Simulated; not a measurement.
# LaSi12, r2SCAN: a self-consistent calculation at fixed positions

Program: an electronic-structure code (development build), plane waves with its own PAW datasets. The cell is a known structure type with other elements put in, then strained and with its atoms displaced. It was generated, and needn't be a real material.

## Input

Lengths are in Å, energies in eV and positions fractional. Keys for the starting density, mixing and convergence are left out.

```yaml
crystal:
  lattice:
    - [-0.028356, 4.842256, 4.863764]
    - [4.85722, -0.012077, 4.847486]
    - [4.847422, 4.81618, -0.002279]
  atoms:
    - { symbol: La, position: [0.994614, 0.01028, 0.998237] }
    - { symbol: Si, position: [0.507236, 0.485091, 0.840525] }
    - { symbol: Si, position: [0.834317, 0.153486, 0.50576] }
    - { symbol: Si, position: [0.515054, 0.494652, 0.147619] }
    - { symbol: Si, position: [0.145786, 0.838778, 0.503803] }
    - { symbol: Si, position: [0.831864, 0.508142, 0.494219] }
    - { symbol: Si, position: [0.487339, 0.844928, 0.161219] }
    - { symbol: Si, position: [0.148357, 0.512004, 0.500444] }
    - { symbol: Si, position: [0.533459, 0.144414, 0.824072] }
    - { symbol: Si, position: [0.826555, 0.509678, 0.163362] }
    - { symbol: Si, position: [0.509892, 0.829477, 0.506453] }
    - { symbol: Si, position: [0.157907, 0.503366, 0.836468] }
    - { symbol: Si, position: [0.508961, 0.161379, 0.511733] }
kpoints:
  mp_grid: { grid: [3, 3, 3], shift: [0.0, 0.0, 0.5] }
magnetization:
  spin_polarized: false
scf:
  occupations: { method: cold, width: 0.1871 }
  lower_state_search: "off"
hamiltonian:
  pseudopotentials: { kind: paw }
  xc: r2scan
basis:
  ecutwfc: 500
```

## Result

- Free energy: -13925.4221 eV per cell, -1071.1863 eV per atom (its zero depends on the PAW datasets)
- Energy extrapolated to zero smearing: -13925.4217 eV per cell
- Valence electrons: 59
- k-points at the start of the run: 14
- Spin: not polarised

Electrons near each atom are the smooth valence density's integral over a sphere (radii in Å: La 1.40, Si 1.40). The spheres may overlap, only waves up to 11 Å⁻¹ are summed, and the values aren't ionic charges.

| Atom | Electrons |
|---|---|
| La 1 | 8.06 |
| Si 2 | 3.99 |
| Si 3 | 4.17 |
| Si 4 | 3.91 |
| Si 5 | 3.97 |
| Si 6 | 4.03 |
| Si 7 | 3.89 |
| Si 8 | 3.87 |
| Si 9 | 4.14 |
| Si 10 | 3.95 |
| Si 11 | 3.85 |
| Si 12 | 3.82 |
| Si 13 | 4.00 |

Long-wave Fourier components of the smooth valence density, as its integral over the cell times exp(-iG·r), in electrons:

| h k l | d, Å | Re | Im |
|---|---|---|---|
| 1 0 0 | 5.631 | 0.05 | 1.95 |
| 0 1 0 | 5.606 | 0.19 | -0.01 |
| 0 0 1 | 5.590 | -0.23 | 0.77 |
| 1 1 1 | 5.587 | -0.47 | -0.73 |
| 0 1 1 | 4.866 | 6.48 | -0.30 |
| 1 1 0 | 4.857 | 6.75 | 0.34 |
| 1 0 1 | 4.835 | 5.58 | -0.20 |
| 1 0 -1 | 3.444 | 0.10 | 0.11 |
| 1 -1 0 | 3.443 | -0.28 | 0.02 |
| 2 1 1 | 3.432 | 0.14 | -0.22 |
| 1 2 1 | 3.431 | -0.21 | -0.73 |
| 0 1 -1 | 3.422 | -0.20 | -0.83 |
| 1 1 2 | 3.417 | 0.56 | 0.00 |
| 1 -1 -1 | 2.942 | 6.97 | 0.75 |

This state isn't known to be the ground state.
